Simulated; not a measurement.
# O2SnPr2, RPBE: a self-consistent calculation at fixed positions

Program: an electronic-structure code (development build), plane waves with its own PAW datasets. The cell is a known structure type with other elements put in, then strained and with its atoms displaced. It was generated, and needn't be a real material.

## Input

Lengths are in Å, energies in eV and positions fractional. Keys for the starting density, mixing and convergence are left out.

```yaml
crystal:
  lattice:
    - [3.95862, -0.091837, -0.065567]
    - [-2.058843, 3.398242, 0.078869]
    - [-0.114992, 0.093328, 6.790998]
  atoms:
    - { symbol: O, position: [0.345889, 0.675912, 0.625797] }
    - { symbol: O, position: [0.615663, 0.316701, 0.422701] }
    - { symbol: Sn, position: [0.005864, 0.997839, 0.051294] }
    - { symbol: Pr, position: [0.316725, 0.651482, 0.316189] }
    - { symbol: Pr, position: [0.662326, 0.327946, 0.727445] }
kpoints:
  mp_grid: { grid: [5, 5, 3], shift: [0.0, 0.5, 0.0] }
magnetization:
  spin_polarized: false
scf:
  occupations: { method: fermi_dirac, width: 0.0684 }
  lower_state_search: "off"
hamiltonian:
  pseudopotentials: { kind: paw }
  xc: rpbe
basis:
  ecutwfc: 420
```

## Result

- Free energy: -21064.3557 eV per cell, -4212.8711 eV per atom (its zero depends on the PAW datasets)
- Energy extrapolated to zero smearing: -21064.2109 eV per cell
- Valence electrons: 52
- k-points at the start of the run: 38
- Spin: not polarised

Electrons near each atom are the smooth valence density's integral over a sphere (radii in Å: O 0.95, Sn 1.40, Pr 1.40). The spheres may overlap, only waves up to 11 Å⁻¹ are summed, and the values aren't ionic charges.

| Atom | Electrons |
|---|---|
| O 1 | 5.74 |
| O 2 | 5.75 |
| Sn 3 | 12.54 |
| Pr 4 | 10.77 |
| Pr 5 | 10.68 |

Long-wave Fourier components of the smooth valence density, as its integral over the cell times exp(-iG·r), in electrons:

| h k l | d, Å | Re | Im |
|---|---|---|---|
| 0 0 1 | 6.786 | -3.04 | -1.77 |
| 1 -1 0 | 3.476 | -1.50 | -0.84 |
| 0 0 2 | 3.393 | -0.92 | -3.24 |
| 0 1 0 | 3.349 | -1.96 | -0.40 |
| 1 0 0 | 3.338 | -3.37 | -1.51 |
| 1 -1 -1 | 3.148 | 7.77 | 3.15 |
| 1 -1 1 | 3.042 | 16.6 | -4.41 |
| 0 1 1 | 3.035 | 17.1 | -3.10 |
| 1 0 -1 | 3.012 | 19.5 | 4.77 |
| 1 0 1 | 2.978 | 8.40 | -2.59 |
| 0 1 -1 | 2.972 | 8.14 | 2.58 |
| 1 -1 -2 | 2.481 | 5.31 | 2.64 |
| 0 1 2 | 2.416 | 10.6 | -5.40 |
| 1 0 -2 | 2.397 | 8.31 | 5.11 |

This state isn't known to be the ground state.
